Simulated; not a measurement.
# Mn2Pb2O6, a composed functional: a self-consistent calculation at fixed positions

Program: an electronic-structure code (development build), plane waves with its own PAW datasets. The cell is a known structure type with other elements put in, at an estimated volume. It was generated, and needn't be a real material.

## Input

Lengths are in Å, energies in eV and positions fractional. Keys for the starting density, mixing and convergence are left out.

```yaml
crystal:
  lattice:
    - [0.0, -3.120168, 4.552121]
    - [2.576026, -1.760545, -4.552121]
    - [3.335645, 1.760545, 4.552121]
  atoms:
    - { symbol: Mn, position: [0.6383, 0.3617, 0.0851] }
    - { symbol: Mn, position: [0.3617, 0.6383, 0.9149] }
    - { symbol: Pb, position: [0.8488, 0.1512, 0.4536] }
    - { symbol: Pb, position: [0.1512, 0.8488, 0.5464] }
    - { symbol: O, position: [0.04, 0.557, 0.744] }
    - { symbol: O, position: [0.443, 0.227, 0.744] }
    - { symbol: O, position: [0.773, 0.96, 0.744] }
    - { symbol: O, position: [0.96, 0.443, 0.256] }
    - { symbol: O, position: [0.557, 0.773, 0.256] }
    - { symbol: O, position: [0.227, 0.04, 0.256] }
kpoints:
  mp_grid: { grid: [3, 3, 2], shift: [0, 0, 0] }
magnetization:
  spin_polarized: false
scf:
  occupations: { method: methfessel_paxton, width: 0.0159 }
hamiltonian:
  pseudopotentials: { kind: paw }
  xc:
    exchange: pbe
    correlation: pbe
    exx: { coeff: 0.121, omega: 0.153 }
basis:
  ecutwfc: 420
```

## Result

The hybrid ran on the mesh above. Its free energy and density were then corrected to a 4×4×4 mesh, by adding the change that a PBE run showed between the two meshes.

- Free energy: -35004.8866 eV per cell, -3500.4887 eV per atom (its zero depends on the PAW datasets)
- Valence electrons: 94
- k-points at the start of the run: 10
- Spin: not polarised

Electrons near each atom are the smooth valence density's integral over a sphere (radii in Å: Mn 1.40, Pb 1.40, O 0.95). The spheres may overlap, only waves up to 11 Å⁻¹ are summed, and the values aren't ionic charges.

| Atom | Electrons |
|---|---|
| Mn 1 | 13.97 |
| Mn 2 | 13.97 |
| Pb 3 | 12.33 |
| Pb 4 | 12.33 |
| O 5 | 5.65 |
| O 6 | 5.65 |
| O 7 | 5.65 |
| O 8 | 5.65 |
| O 9 | 5.65 |
| O 10 | 5.65 |

Long-wave Fourier components of the smooth valence density, as the integral over the cell of the density times exp(-iG·r), in electrons:

| h k l | d, Å | Re | Im |
|---|---|---|---|
| 0 0 1 | 4.979 | 0.37 | 0.00 |
| 1 0 0 | 4.552 | -2.34 | 0.00 |
| 0 1 0 | 4.552 | -2.34 | 0.00 |
| 1 -1 1 | 4.552 | -2.34 | 0.00 |
| 1 0 1 | 4.026 | -14.1 | 0.00 |
| 1 -1 0 | 4.026 | -14.1 | 0.00 |
| 0 1 -1 | 4.026 | -14.1 | 0.00 |
| 1 0 -1 | 2.943 | -27.4 | 0.00 |
| 1 -1 2 | 2.943 | -27.4 | 0.00 |
| 0 1 1 | 2.943 | -27.4 | 0.00 |
| 1 -2 1 | 2.759 | 21.3 | 0.00 |
| 2 -1 1 | 2.759 | 21.3 | 0.00 |
| 1 1 0 | 2.759 | 21.3 | 0.00 |
| 1 -1 -1 | 2.533 | 6.00 | 0.00 |

This state isn't known to be the ground state. Spin polarisation was switched off, and a magnetic state may lie much lower.
